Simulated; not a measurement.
# O9As3KNi, r2SCAN: a self-consistent calculation at fixed positions

Program: an electronic-structure code (development build), plane waves with its own PAW datasets. The cell is a known structure type with other elements put in, at an estimated volume. It was generated, and needn't be a real material.

## Input

Lengths are in Å, energies in eV and positions fractional. Keys for the starting density, mixing and convergence are left out.

```yaml
crystal:
  lattice:
    - [5.094718, 2.941436, 2.346897]
    - [-5.094718, 2.941436, 2.346897]
    - [0.0, -5.882873, 2.346897]
  atoms:
    - { symbol: O, position: [0.6401, 0.9022, 0.9425] }
    - { symbol: O, position: [0.9425, 0.6401, 0.9022] }
    - { symbol: O, position: [0.9022, 0.9425, 0.6401] }
    - { symbol: As, position: [0.4795, 0.0311, 0.8974] }
    - { symbol: As, position: [0.8974, 0.4795, 0.0311] }
    - { symbol: As, position: [0.0311, 0.8974, 0.4795] }
    - { symbol: O, position: [0.2751, 0.8695, 0.6217] }
    - { symbol: O, position: [0.6217, 0.2751, 0.8695] }
    - { symbol: O, position: [0.8695, 0.6217, 0.2751] }
    - { symbol: K, position: [0.4933, 0.4933, 0.4933] }
    - { symbol: O, position: [0.3653, 0.0995, 0.0686] }
    - { symbol: O, position: [0.0686, 0.3653, 0.0995] }
    - { symbol: O, position: [0.0995, 0.0686, 0.3653] }
    - { symbol: Ni, position: [0.0, 0.0, 0.0] }
kpoints:
  mp_grid: { grid: [3, 3, 3], shift: [0.0, 0.0, 0.0] }
magnetization:
  spin_polarized: false
scf:
  occupations: { method: fermi_dirac }
  lower_state_search: "off"
hamiltonian:
  pseudopotentials: { kind: paw }
  xc: r2scan
basis:
  ecutwfc: 500
```

## Result

- Free energy: -27087.7978 eV per cell, -1934.8427 eV per atom (its zero depends on the PAW datasets)
- Energy extrapolated to zero smearing: -27087.6692 eV per cell
- Valence electrons: 126
- k-points at the start of the run: 6
- Spin: not polarised

Electrons near each atom are the smooth valence density's integral over a sphere (radii in Å: O 0.95, As 1.40, K 1.40, Ni 1.38). The spheres may overlap, only waves up to 11 Å⁻¹ are summed, and the values aren't ionic charges.

| Atom | Electrons |
|---|---|
| O 1 | 6.09 |
| O 2 | 6.09 |
| O 3 | 6.09 |
| As 4 | 19.12 |
| As 5 | 19.12 |
| As 6 | 19.12 |
| O 7 | 6.16 |
| O 8 | 6.16 |
| O 9 | 6.16 |
| K 10 | 7.83 |
| O 11 | 6.07 |
| O 12 | 6.07 |
| O 13 | 6.07 |
| Ni 14 | 17.53 |

Long-wave Fourier components of the smooth valence density, as its integral over the cell times exp(-iG·r), in electrons:

| h k l | d, Å | Re | Im |
|---|---|---|---|
| 0 0 1 | 5.504 | 30.1 | 5.34 |
| 0 1 0 | 5.504 | 30.1 | 5.34 |
| 1 0 0 | 5.504 | 30.1 | 5.34 |
| 0 1 -1 | 5.095 | 7.60 | -31.9 |
| 1 -1 0 | 5.095 | 7.60 | -31.9 |
| 1 0 -1 | 5.095 | 7.60 | 31.9 |
| 1 1 -1 | 3.739 | -25.0 | -10.6 |
| 1 -1 1 | 3.739 | -25.0 | -10.6 |
| 1 -1 -1 | 3.739 | -25.0 | 10.6 |
| 0 1 1 | 3.270 | 0.08 | -2.26 |
| 1 0 1 | 3.270 | 0.08 | -2.26 |
| 1 1 0 | 3.270 | 0.08 | -2.26 |
| 0 1 -2 | 3.014 | 15.1 | -7.88 |
| 1 0 -2 | 3.014 | 24.6 | 11.0 |

This state isn't known to be the ground state.
